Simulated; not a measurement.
# TmPb3, r2SCAN: a self-consistent calculation at fixed positions

Program: an electronic-structure code (development build), plane waves with its own PAW datasets. The cell matches entry 1522333 of the Crystallography Open Database, at 1.011 times its volume per atom.

## Input

Lengths are in Å, energies in eV and positions fractional. Keys for the starting density, mixing and convergence are left out.

```yaml
crystal:
  lattice:
    - [4.811722, 0.0, 0.0]
    - [0.0, 4.811722, 0.0]
    - [0.0, 0.0, 4.811722]
  atoms:
    - { symbol: Tm, position: [0.0, 0.0, 0.0] }
    - { symbol: Pb, position: [0.0, 0.5, 0.5] }
    - { symbol: Pb, position: [0.5, 0.0, 0.5] }
    - { symbol: Pb, position: [0.5, 0.5, 0.0] }
kpoints:
  mp_grid: { grid: [4, 4, 4], shift: [0.0, 0.0, 0.0] }
magnetization:
  spin_polarized: false
scf:
  occupations: { method: fermi_dirac, width: 0.0277 }
  lower_state_search: standard
hamiltonian:
  pseudopotentials: { kind: paw }
  xc: r2scan
basis:
  ecutwfc: 500
```

## Result

- Free energy: -48686.0324 eV per cell, -12171.5081 eV per atom (its zero depends on the PAW datasets)
- Energy extrapolated to zero smearing: -48686.0185 eV per cell
- Valence electrons: 65
- k-points at the start of the run: 10
- Spin: not polarised

Electrons near each atom are the smooth valence density's integral over a sphere (radii in Å: Tm 1.40, Pb 1.40). The spheres may overlap, only waves up to 11 Å⁻¹ are summed, and the values aren't ionic charges.

| Atom | Electrons |
|---|---|
| Tm 1 | 20.85 |
| Pb 2 | 12.05 |
| Pb 3 | 12.05 |
| Pb 4 | 12.05 |

Long-wave Fourier components of the smooth valence density, as its integral over the cell times exp(-iG·r), in electrons:

| h k l | d, Å | Re | Im |
|---|---|---|---|
| 0 0 1 | 4.812 | 8.63 | 0.00 |
| 0 1 0 | 4.812 | 8.63 | 0.00 |
| 1 0 0 | 4.812 | 8.63 | 0.00 |
| 0 1 1 | 3.402 | 8.34 | 0.00 |
| 0 1 -1 | 3.402 | 8.34 | 0.00 |
| 1 0 1 | 3.402 | 8.34 | 0.00 |
| 1 0 -1 | 3.402 | 8.34 | 0.00 |
| 1 1 0 | 3.402 | 8.34 | 0.00 |
| 1 -1 0 | 3.402 | 8.34 | 0.00 |
| 1 1 1 | 2.778 | 35.7 | 0.00 |
| 1 1 -1 | 2.778 | 35.7 | 0.00 |
| 1 -1 1 | 2.778 | 35.7 | 0.00 |
| 1 -1 -1 | 2.778 | 35.7 | 0.00 |
| 0 0 2 | 2.406 | 30.8 | 0.00 |

This state isn't known to be the ground state.
